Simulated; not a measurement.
# VRh3, RPBE with spin-orbit coupling: a self-consistent calculation at fixed positions

Program: an electronic-structure code (development build), plane waves with its own PAW datasets. The cell is strained, with displaced atoms. It was generated, and needn't be a real material.

## Input

Lengths are in Å, energies in eV and positions fractional. Keys for the starting density, mixing and convergence are left out.

```yaml
crystal:
  lattice:
    - [3.765747, 0.000176, 0.028606]
    - [0.000176, 3.658565, -0.017524]
    - [0.028606, -0.017524, 3.633712]
  atoms:
    - { symbol: V, position: [0.98717, 0.994819, 0.992719] }
    - { symbol: Rh, position: [0.988775, 0.505973, 0.487869] }
    - { symbol: Rh, position: [0.504031, 0.979535, 0.509704] }
    - { symbol: Rh, position: [0.505132, 0.495114, 0.989788] }
kpoints:
  mp_grid: { grid: [5, 5, 5], shift: [0.0, 0.0, 0.5] }
magnetization:
  noncollinear: true
  spin_orbit: true
scf:
  occupations: { method: cold, width: 0.0622 }
hamiltonian:
  pseudopotentials: { kind: paw_fr }
  xc: rpbe
basis:
  ecutwfc: 420
```

## Result

- Free energy: -22154.2398 eV per cell, -5538.5600 eV per atom (its zero depends on the PAW datasets)
- Energy extrapolated to zero smearing: -22154.2395 eV per cell
- Valence electrons: 64
- k-points at the start of the run: 63
- Spin: spinor wavefunctions, with every site's spin moment under 0.01 μB

Electrons near each atom are the smooth valence density's integral over a sphere (radii in Å: V 1.40, Rh 1.40). The spheres may overlap, only waves up to 11 Å⁻¹ are summed, and the values aren't ionic charges.

| Atom | Electrons |
|---|---|
| V 1 | 12.69 |
| Rh 2 | 16.78 |
| Rh 3 | 16.80 |
| Rh 4 | 16.80 |

Long-wave Fourier components of the smooth valence density, as the integral over the cell of the density times exp(-iG·r), in electrons:

| h k l | d, Å | Re | Im |
|---|---|---|---|
| 1 0 0 | 3.765 | -2.99 | 2.40 |
| 0 1 0 | 3.658 | -2.96 | 1.98 |
| 0 0 1 | 3.633 | -2.83 | 1.04 |
| 1 0 1 | 2.635 | -1.97 | -1.55 |
| 1 1 0 | 2.624 | -1.96 | -0.44 |
| 1 -1 0 | 2.624 | -1.82 | 0.20 |
| 1 0 -1 | 2.595 | -1.90 | 1.55 |
| 0 1 -1 | 2.590 | -1.81 | -2.60 |
| 0 1 1 | 2.566 | -1.86 | -0.56 |
| 1 -1 1 | 2.145 | 27.8 | 0.36 |
| 1 1 1 | 2.131 | 27.8 | 2.52 |
| 1 1 -1 | 2.123 | 27.6 | 0.81 |
| 1 -1 -1 | 2.109 | 27.4 | -1.33 |
| 2 0 0 | 1.883 | 23.1 | 0.99 |

This state isn't known to be the ground state.
